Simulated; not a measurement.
# As2Zn2CuF8, a composed functional: a self-consistent calculation at fixed positions

Program: an electronic-structure code (development build), plane waves with its own PAW datasets. The cell is a known structure type with other elements put in, at an estimated volume. It was generated, and needn't be a real material.

## Input

Lengths are in Å, energies in eV and positions fractional. Keys for the starting density, mixing and convergence are left out.

```yaml
crystal:
  lattice:
    - [5.353795, 0.0, 0.0]
    - [0.400294, 7.027823, 0.0]
    - [-2.09719, -1.805634, 4.841599]
  atoms:
    - { symbol: As, position: [0.8647, 0.2761, 0.138] }
    - { symbol: As, position: [0.1353, 0.7239, 0.862] }
    - { symbol: Zn, position: [0.2303, 0.1857, 0.7357] }
    - { symbol: Zn, position: [0.7697, 0.8143, 0.2643] }
    - { symbol: Cu, position: [0.5, 0.5, 0.5] }
    - { symbol: F, position: [0.6336, 0.1554, 0.7986] }
    - { symbol: F, position: [0.3664, 0.8446, 0.2014] }
    - { symbol: F, position: [0.1838, 0.3332, 0.129] }
    - { symbol: F, position: [0.8162, 0.6668, 0.871] }
    - { symbol: F, position: [0.733, 0.5045, 0.2921] }
    - { symbol: F, position: [0.267, 0.4955, 0.7079] }
    - { symbol: F, position: [0.9082, 0.1212, 0.3429] }
    - { symbol: F, position: [0.0918, 0.8788, 0.6571] }
kpoints:
  mp_grid: { grid: [4, 3, 4], shift: [0.0, 0.5, 0.5] }
magnetization:
  spin_polarized: false
scf:
  occupations: { method: fermi_dirac }
  lower_state_search: "off"
hamiltonian:
  pseudopotentials: { kind: paw }
  xc: { exchange: { slater: 0.27, rpw86: 0.73 }, correlation: pbe }
basis:
  ecutwfc: 420
```

## Result

- Free energy: -29381.2468 eV per cell, -2260.0959 eV per atom (its zero depends on the PAW datasets)
- Energy extrapolated to zero smearing: -29381.1902 eV per cell
- Valence electrons: 129
- k-points at the start of the run: 24
- Spin: not polarised

Electrons near each atom are the smooth valence density's integral over a sphere (radii in Å: As 1.40, Zn 1.40, Cu 1.40, F 0.96). The spheres may overlap, only waves up to 11 Å⁻¹ are summed, and the values aren't ionic charges.

| Atom | Electrons |
|---|---|
| As 1 | 15.64 |
| As 2 | 15.64 |
| Zn 3 | 11.23 |
| Zn 4 | 11.23 |
| Cu 5 | 18.52 |
| F 6 | 6.77 |
| F 7 | 6.77 |
| F 8 | 6.77 |
| F 9 | 6.77 |
| F 10 | 6.78 |
| F 11 | 6.78 |
| F 12 | 6.78 |
| F 13 | 6.78 |

Long-wave Fourier components of the smooth valence density, as its integral over the cell times exp(-iG·r), in electrons:

| h k l | d, Å | Re | Im |
|---|---|---|---|
| 0 1 0 | 6.585 | -16.4 | 0.00 |
| 1 0 0 | 4.943 | 7.78 | 0.00 |
| 0 0 1 | 4.842 | -0.60 | 0.00 |
| 0 1 -1 | 4.778 | 14.2 | 0.00 |
| 1 0 -1 | 4.394 | -11.6 | 0.00 |
| 1 1 -1 | 4.149 | 8.35 | 0.00 |
| 1 -1 0 | 4.122 | 14.7 | 0.00 |
| 1 1 0 | 3.804 | 17.5 | 0.00 |
| 0 1 1 | 3.378 | 4.88 | 0.00 |
| 0 2 -1 | 3.314 | -60.3 | 0.00 |
| 1 -1 -1 | 3.303 | -48.4 | 0.00 |
| 0 2 0 | 3.292 | -14.9 | 0.00 |
| 1 2 -1 | 3.009 | 20.4 | 0.00 |
| 1 -1 1 | 2.997 | -8.64 | 0.00 |

This state isn't known to be the ground state.
